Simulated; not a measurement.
# Y4Ge8Pt4, a composed functional: a self-consistent calculation at fixed positions

Program: an electronic-structure code (development build), plane waves with its own PAW datasets. The cell is a known structure type with other elements put in, at an estimated volume, with no exact symmetry. It was generated, and needn't be a real material.

## Input

Lengths are in Å, energies in eV and positions fractional. Keys for the starting density, mixing and convergence are left out.

```yaml
crystal:
  lattice:
    - [0.0155867, -0.10872674, 8.96340162]
    - [4.3760307, -0.03152233, 0.00767133]
    - [2.12007916, 8.38702737, -4.57996784]
  atoms:
    - { symbol: "Y", position: [0.717388, 0.795231, 0.436643] }
    - { symbol: "Y", position: [0.251455, 0.218994, 0.550884] }
    - { symbol: Ge, position: [0.573092, 0.439222, 0.138498] }
    - { symbol: Ge, position: [0.452891, 0.531105, 0.854094] }
    - { symbol: "Y", position: [0.327309, 0.964162, 0.00045] }
    - { symbol: "Y", position: [0.752301, 0.991052, 0.022487] }
    - { symbol: Ge, position: [0.663692, 0.232032, 0.601188] }
    - { symbol: Ge, position: [0.072738, 0.784358, 0.405279] }
    - { symbol: Ge, position: [0.366732, 0.751599, 0.396373] }
    - { symbol: Ge, position: [0.951213, 0.159779, 0.60321] }
    - { symbol: Pt, position: [0.373381, 0.366059, 0.269146] }
    - { symbol: Pt, position: [0.104357, 0.642822, 0.725092] }
    - { symbol: Pt, position: [0.610137, 0.626119, 0.719982] }
    - { symbol: Pt, position: [0.894619, 0.364564, 0.288964] }
    - { symbol: Ge, position: [0.053929, 0.396336, 0.156649] }
    - { symbol: Ge, position: [0.947856, 0.548915, 0.838943] }
kpoints:
  mp_grid: { grid: [3, 4, 2], shift: [0.5, 0.5, 0.5] }
magnetization:
  spin_polarized: false
scf:
  occupations: { method: fermi_dirac }
  lower_state_search: "off"
hamiltonian:
  pseudopotentials: { kind: paw }
  xc: { exchange: { b88: 0.88, slater: 0.12 }, correlation: vwn5 }
basis:
  ecutwfc: 420
```

## Result

- Free energy: -100592.9809 eV per cell, -6287.0613 eV per atom (its zero depends on the PAW datasets)
- Energy extrapolated to zero smearing: -100592.8736 eV per cell
- Valence electrons: 228
- k-points at the start of the run: 12
- Spin: not polarised

Electrons near each atom are the smooth valence density's integral over a sphere (radii in Å: Y 1.40, Ge 1.40, Pt 1.40). The spheres may overlap, only waves up to 11 Å⁻¹ are summed, and the values aren't ionic charges.

| Atom | Electrons |
|---|---|
| Y 1 | 8.94 |
| Y 2 | 9.03 |
| Ge 3 | 13.27 |
| Ge 4 | 13.28 |
| Y 5 | 8.84 |
| Y 6 | 8.80 |
| Ge 7 | 13.12 |
| Ge 8 | 13.20 |
| Ge 9 | 13.20 |
| Ge 10 | 13.26 |
| Pt 11 | 17.12 |
| Pt 12 | 17.32 |
| Pt 13 | 17.15 |
| Pt 14 | 17.26 |
| Ge 15 | 13.14 |
| Ge 16 | 13.27 |

Long-wave Fourier components of the smooth valence density, as the integral over the cell of the density times exp(-iG·r), in electrons:

| h k l | d, Å | Re | Im |
|---|---|---|---|
| 0 0 1 | 8.346 | -22.4 | -1.02 |
| 1 0 -1 | 7.977 | -0.83 | 0.11 |
| 1 0 0 | 7.817 | 4.60 | 1.22 |
| 1 0 -2 | 4.779 | -25.8 | 2.28 |
| 1 0 1 | 4.676 | -23.1 | 2.61 |
| 2 0 -1 | 4.481 | -21.2 | 1.59 |
| 0 1 0 | 4.248 | -51.0 | -2.08 |
| 0 1 1 | 4.218 | -38.9 | -3.17 |
| 0 0 2 | 4.173 | -27.2 | -1.56 |
| 2 0 -2 | 3.988 | 12.8 | -2.41 |
| 1 1 0 | 3.937 | 16.5 | -3.01 |
| 1 -1 -1 | 3.927 | -1.32 | -3.92 |
| 2 0 0 | 3.908 | 28.0 | -0.57 |
| 1 1 -1 | 3.594 | -11.2 | -4.10 |

This state isn't known to be the ground state.
